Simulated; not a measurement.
# Sb2Na4, a composed functional: a self-consistent calculation at fixed positions

Program: an electronic-structure code (development build), plane waves with its own PAW datasets. The cell is a known structure type with other elements put in, at an estimated volume. It was generated, and needn't be a real material.

## Input

Lengths are in Å, energies in eV and positions fractional. Keys for the starting density, mixing and convergence are left out.

```yaml
crystal:
  lattice:
    - [0.0, 4.551481, 0.0]
    - [4.551481, 0.0, 0.0]
    - [2.27574, 2.27574, -7.952961]
  atoms:
    - { symbol: Sb, position: [0.1322, 0.1322, 0.7356] }
    - { symbol: Na, position: [0.658, 0.658, 0.684] }
    - { symbol: Na, position: [0.3238, 0.3238, 0.3524] }
    - { symbol: Na, position: [0.5, 0.0, 0.0] }
    - { symbol: Na, position: [0.0, 0.5, 0.0] }
    - { symbol: Sb, position: [0.8549, 0.8549, 0.2902] }
kpoints:
  mp_grid: { grid: [3, 3, 1], shift: [0, 0, 0] }
magnetization:
  spin_polarized: false
scf:
  occupations: { method: cold, width: 0.0125 }
hamiltonian:
  pseudopotentials: { kind: paw }
  xc:
    exchange: hjs_pbesol
    correlation: pbesol
    exx: { coeff: 0.249, omega: 0.186 }
basis:
  ecutwfc: 420
```

## Result

The hybrid ran on the mesh above. Its free energy and density were then corrected to a 4×4×3 mesh, by adding the change that a PBEsol run showed between the two meshes.

- Free energy: -18783.3110 eV per cell, -3130.5518 eV per atom (its zero depends on the PAW datasets)
- Valence electrons: 66
- k-points at the start of the run: 4
- Spin: not polarised

Electrons near each atom are the smooth valence density's integral over a sphere (radii in Å: Sb 1.40, Na 1.40). The spheres may overlap, only waves up to 11 Å⁻¹ are summed, and the values aren't ionic charges.

| Atom | Electrons |
|---|---|
| Sb 1 | 13.08 |
| Na 2 | 8.29 |
| Na 3 | 8.28 |
| Na 4 | 8.35 |
| Na 5 | 8.35 |
| Sb 6 | 13.03 |

Long-wave Fourier components of the smooth valence density, as its integral over the cell times exp(-iG·r), in electrons:

| h k l | d, Å | Re | Im |
|---|---|---|---|
| 0 0 1 | 7.953 | 3.65 | 1.37 |
| 0 1 1 | 4.376 | 7.39 | -0.16 |
| 1 0 1 | 4.376 | 7.39 | -0.16 |
| 0 1 0 | 4.376 | 7.39 | 0.16 |
| 1 0 0 | 4.376 | 7.39 | 0.16 |
| 0 0 2 | 3.977 | -12.6 | 4.93 |
| 0 1 2 | 3.454 | -3.02 | -0.32 |
| 1 0 2 | 3.454 | -3.02 | -0.32 |
| 0 1 -1 | 3.454 | -3.02 | 0.32 |
| 1 0 -1 | 3.454 | -3.02 | 0.32 |
| 1 1 1 | 3.218 | 18.6 | 0.00 |
| 1 -1 0 | 3.218 | 18.7 | 0.00 |
| 1 1 2 | 2.983 | -22.9 | 1.02 |
| 1 -1 1 | 2.983 | -22.9 | 1.01 |

This state isn't known to be the ground state.
